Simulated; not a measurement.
# ThCl6Cs2, r2SCAN: a self-consistent calculation at fixed positions

Program: an electronic-structure code (development build), plane waves with its own PAW datasets. The cell is a known structure type with other elements put in, at an estimated volume, with no exact symmetry. It was generated, and needn't be a real material.

## Input

Lengths are in Å, energies in eV and positions fractional. Keys for the starting density, mixing and convergence are left out.

```yaml
crystal:
  lattice:
    - [7.68282232, -0.01952943, -0.03822758]
    - [-3.85832452, 6.64091982, -0.10509766]
    - [-0.03031502, -0.11373971, 5.95830192]
  atoms:
    - { symbol: Th, position: [0.018072, 0.014139, 0.001681] }
    - { symbol: Cl, position: [0.178254, 0.828889, 0.257218] }
    - { symbol: Cl, position: [0.173283, 0.353005, 0.264311] }
    - { symbol: Cl, position: [0.641801, 0.828059, 0.260893] }
    - { symbol: Cl, position: [0.814928, 0.170572, 0.753739] }
    - { symbol: Cl, position: [0.368685, 0.187435, 0.752127] }
    - { symbol: Cl, position: [0.826642, 0.649775, 0.746602] }
    - { symbol: Cs, position: [0.327874, 0.665591, 0.746378] }
    - { symbol: Cs, position: [0.661913, 0.330355, 0.256834] }
kpoints:
  mp_grid: { grid: [3, 3, 3], shift: [0.5, 0.0, 0.0] }
magnetization:
  spin_polarized: false
scf:
  occupations: { method: fermi_dirac }
  lower_state_search: "off"
hamiltonian:
  pseudopotentials: { kind: paw }
  xc: r2scan
basis:
  ecutwfc: 500
```

## Result

- Free energy: -31139.3838 eV per cell, -3459.9315 eV per atom (its zero depends on the PAW datasets)
- Energy extrapolated to zero smearing: -31139.3838 eV per cell
- Valence electrons: 72
- k-points at the start of the run: 14
- Spin: not polarised

Electrons near each atom are the smooth valence density's integral over a sphere (radii in Å: Th 1.40, Cl 1.28, Cs 1.40). The spheres may overlap, only waves up to 11 Å⁻¹ are summed, and the values aren't ionic charges.

| Atom | Electrons |
|---|---|
| Th 1 | 8.34 |
| Cl 2 | 6.22 |
| Cl 3 | 6.24 |
| Cl 4 | 6.20 |
| Cl 5 | 6.21 |
| Cl 6 | 6.22 |
| Cl 7 | 6.22 |
| Cs 8 | 6.68 |
| Cs 9 | 6.68 |

Long-wave Fourier components of the smooth valence density, as its integral over the cell times exp(-iG·r), in electrons:

| h k l | d, Å | Re | Im |
|---|---|---|---|
| 1 -1 0 | 6.662 | 4.92 | -0.35 |
| 1 0 0 | 6.631 | 4.78 | -0.76 |
| 0 1 0 | 6.628 | 5.92 | -1.00 |
| 0 0 1 | 5.955 | 6.86 | -0.06 |
| 0 1 -1 | 4.515 | 5.82 | -0.32 |
| 1 0 -1 | 4.493 | 8.34 | -0.35 |
| 1 -1 1 | 4.463 | 7.99 | -0.68 |
| 1 -1 -1 | 4.418 | 4.79 | -0.32 |
| 1 0 1 | 4.371 | 4.64 | -0.72 |
| 0 1 1 | 4.348 | 7.87 | -1.48 |
| 2 -1 0 | 3.841 | 5.55 | -0.49 |
| 1 -2 0 | 3.839 | 5.26 | 0.70 |
| 1 1 0 | 3.821 | 5.30 | 0.27 |
| 2 -2 0 | 3.331 | -11.8 | -0.73 |

This state isn't known to be the ground state.
